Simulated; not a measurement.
# B4F8, PBEsol: a self-consistent calculation at fixed positions

Program: an electronic-structure code (development build), plane waves with its own PAW datasets. The cell is strained, with displaced atoms. It was generated, and needn't be a real material.

## Input

Lengths are in Å, energies in eV and positions fractional. Keys for the starting density, mixing and convergence are left out.

```yaml
crystal:
  lattice:
    - [5.475101, 0.036255, 0.076936]
    - [0.043154, 6.326103, -0.088111]
    - [-0.976389, -0.070478, 4.751267]
  atoms:
    - { symbol: B, position: [0.610301, 0.067761, 0.478955] }
    - { symbol: B, position: [0.875627, 0.564755, 0.021947] }
    - { symbol: B, position: [0.375507, 0.91983, 0.501078] }
    - { symbol: B, position: [0.110625, 0.430599, 0.994069] }
    - { symbol: F, position: [0.735255, 0.181868, 0.688473] }
    - { symbol: F, position: [0.789804, 0.72564, 0.817481] }
    - { symbol: F, position: [0.277436, 0.796461, 0.328057] }
    - { symbol: F, position: [0.215569, 0.295743, 0.178875] }
    - { symbol: F, position: [0.736399, 0.019687, 0.312229] }
    - { symbol: F, position: [0.733088, 0.531292, 0.194423] }
    - { symbol: F, position: [0.270541, 0.967996, 0.716754] }
    - { symbol: F, position: [0.22205, 0.470149, 0.75491] }
kpoints:
  mp_grid: { grid: [4, 3, 4], shift: [0.0, 0.5, 0.0] }
magnetization:
  spin_polarized: false
scf:
  occupations: { method: fermi_dirac }
  lower_state_search: "off"
hamiltonian:
  pseudopotentials: { kind: paw }
  xc: pbesol
basis:
  ecutwfc: 420
```

## Result

- Free energy: -7017.7372 eV per cell, -584.8114 eV per atom (its zero depends on the PAW datasets)
- Energy extrapolated to zero smearing: -7017.7372 eV per cell
- Valence electrons: 68
- k-points at the start of the run: 26
- Spin: not polarised

Electrons near each atom are the smooth valence density's integral over a sphere (radii in Å: B 1.15, F 0.96). The spheres may overlap, only waves up to 11 Å⁻¹ are summed, and the values aren't ionic charges.

| Atom | Electrons |
|---|---|
| B 1 | 6.30 |
| B 2 | 5.05 |
| B 3 | 6.35 |
| B 4 | 4.88 |
| F 5 | 6.85 |
| F 6 | 6.74 |
| F 7 | 6.95 |
| F 8 | 6.83 |
| F 9 | 6.96 |
| F 10 | 6.86 |
| F 11 | 6.85 |
| F 12 | 6.74 |

Long-wave Fourier components of the smooth valence density, as its integral over the cell times exp(-iG·r), in electrons:

| h k l | d, Å | Re | Im |
|---|---|---|---|
| 0 1 0 | 6.324 | 1.84 | 1.18 |
| 1 0 0 | 5.378 | 0.32 | 0.11 |
| 0 0 1 | 4.763 | -1.45 | 0.83 |
| 1 1 0 | 4.113 | -8.31 | 0.69 |
| 1 -1 0 | 4.081 | -7.23 | 2.24 |
| 1 0 -1 | 3.952 | 5.18 | -0.57 |
| 0 1 -1 | 3.856 | -14.5 | -1.74 |
| 0 1 1 | 3.755 | -14.5 | 0.91 |
| 1 1 -1 | 3.395 | -6.12 | -1.21 |
| 1 -1 -1 | 3.309 | 10.1 | -1.11 |
| 1 0 1 | 3.274 | 7.86 | 3.23 |
| 0 2 0 | 3.162 | 6.26 | 1.11 |
| 1 -1 1 | 2.925 | 12.8 | -4.25 |
| 1 1 1 | 2.891 | -14.7 | -3.09 |

This state isn't known to be the ground state.
